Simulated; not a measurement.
# K2Te, a composed functional: a self-consistent calculation at fixed positions

Program: an electronic-structure code (development build), plane waves with its own PAW datasets. The cell matches entry 1532221 of the Crystallography Open Database, at 0.953 times its volume per atom.

## Input

Lengths are in Å, energies in eV and positions fractional. Keys for the starting density, mixing and convergence are left out.

```yaml
crystal:
  lattice:
    - [0.0, 4.051514, 4.051514]
    - [4.051514, 0.0, 4.051514]
    - [4.051514, 4.051514, 0.0]
  atoms:
    - { symbol: K, position: [0.25, 0.25, 0.25] }
    - { symbol: K, position: [0.75, 0.75, 0.75] }
    - { symbol: Te, position: [0.0, 0.0, 0.0] }
kpoints:
  mp_grid: { grid: [4, 4, 4], shift: [0.0, 0.0, 0.0] }
magnetization:
  spin_polarized: false
scf:
  occupations: { method: fermi_dirac, width: 0.0167 }
  lower_state_search: "off"
hamiltonian:
  pseudopotentials: { kind: paw }
  xc: { exchange: r2scan, correlation: pbe }
basis:
  ecutwfc: 500
```

## Result

- Free energy: -10083.3444 eV per cell, -3361.1148 eV per atom (its zero depends on the PAW datasets)
- Energy extrapolated to zero smearing: -10083.3444 eV per cell
- Valence electrons: 34
- k-points at the start of the run: 8
- Spin: not polarised

Electrons near each atom are the smooth valence density's integral over a sphere (radii in Å: K 1.40, Te 1.40). The spheres may overlap, only waves up to 11 Å⁻¹ are summed, and the values aren't ionic charges.

| Atom | Electrons |
|---|---|
| K 1 | 7.84 |
| K 2 | 7.84 |
| Te 3 | 14.18 |

Long-wave Fourier components of the smooth valence density, as its integral over the cell times exp(-iG·r), in electrons:

| h k l | d, Å | Re | Im |
|---|---|---|---|
| 0 0 1 | 4.678 | 12.9 | 0.00 |
| 0 1 0 | 4.678 | 12.9 | 0.00 |
| 1 0 0 | 4.678 | 12.9 | 0.00 |
| 1 1 1 | 4.678 | 12.9 | 0.00 |
| 0 1 1 | 4.051 | -0.69 | 0.00 |
| 1 0 1 | 4.051 | -0.69 | 0.00 |
| 1 1 0 | 4.051 | -0.69 | 0.00 |
| 0 1 -1 | 2.865 | 18.6 | 0.00 |
| 1 0 -1 | 2.865 | 18.6 | 0.00 |
| 1 1 2 | 2.865 | 18.6 | 0.00 |
| 1 -1 0 | 2.865 | 18.6 | 0.00 |
| 1 2 1 | 2.865 | 18.6 | 0.00 |
| 2 1 1 | 2.865 | 18.6 | 0.00 |
| 0 1 2 | 2.443 | 7.50 | 0.00 |

This state isn't known to be the ground state.
